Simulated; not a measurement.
# Al3LaPd2, a composed functional: a self-consistent calculation at fixed positions

Program: an electronic-structure code (development build), plane waves with its own PAW datasets. The cell is a known structure type with other elements put in, at an estimated volume. It was generated, and needn't be a real material.

## Input

Lengths are in Å, energies in eV and positions fractional. Keys for the starting density, mixing and convergence are left out.

```yaml
crystal:
  lattice:
    - [5.310946, 0.0, 0.0]
    - [-2.655473, 4.599416, 0.0]
    - [0.0, 0.0, 4.171416]
  atoms:
    - { symbol: Al, position: [0.5, 0.0, 0.5] }
    - { symbol: Al, position: [0.5, 0.5, 0.5] }
    - { symbol: Al, position: [0.0, 0.5, 0.5] }
    - { symbol: La, position: [0.0, 0.0, 0.0] }
    - { symbol: Pd, position: [0.3333, 0.6667, 0.0] }
    - { symbol: Pd, position: [0.6666, 0.3333, 0.0] }
kpoints:
  mp_grid: { grid: [4, 4, 4], shift: [0.0, 0.0, 0.5] }
magnetization:
  spin_polarized: false
scf:
  occupations: { method: fermi_dirac }
  lower_state_search: "off"
hamiltonian:
  pseudopotentials: { kind: paw }
  xc: { exchange: r2scan, correlation: pbe }
basis:
  ecutwfc: 500
```

## Result

- Free energy: -21860.4507 eV per cell, -3643.4085 eV per atom (its zero depends on the PAW datasets)
- Energy extrapolated to zero smearing: -21860.4000 eV per cell
- Valence electrons: 56
- k-points at the start of the run: 14
- Spin: not polarised

Electrons near each atom are the smooth valence density's integral over a sphere (radii in Å: Al 1.40, La 1.40, Pd 1.40). The spheres may overlap, only waves up to 11 Å⁻¹ are summed, and the values aren't ionic charges.

| Atom | Electrons |
|---|---|
| Al 1 | 2.44 |
| Al 2 | 2.44 |
| Al 3 | 2.44 |
| La 4 | 8.29 |
| Pd 5 | 17.61 |
| Pd 6 | 17.61 |

Long-wave Fourier components of the smooth valence density, as its integral over the cell times exp(-iG·r), in electrons:

| h k l | d, Å | Re | Im |
|---|---|---|---|
| 0 1 0 | 4.599 | -9.48 | 0.00 |
| 1 0 0 | 4.599 | -9.49 | 0.00 |
| 1 -1 0 | 4.599 | -9.49 | 0.00 |
| 0 0 1 | 4.171 | 30.8 | 0.00 |
| 0 1 1 | 3.090 | -7.20 | 0.00 |
| 0 1 -1 | 3.090 | -7.20 | 0.00 |
| 1 0 1 | 3.090 | -7.21 | 0.00 |
| 1 0 -1 | 3.090 | -7.21 | 0.00 |
| 1 -1 1 | 3.090 | -7.21 | 0.00 |
| 1 -1 -1 | 3.090 | -7.21 | 0.00 |
| 1 1 0 | 2.655 | 23.8 | 0.01 |
| 1 -2 0 | 2.655 | 23.8 | 0.01 |
| 2 -1 0 | 2.655 | 23.8 | 0.01 |
| 0 2 0 | 2.300 | -6.83 | 0.00 |

This state isn't known to be the ground state.
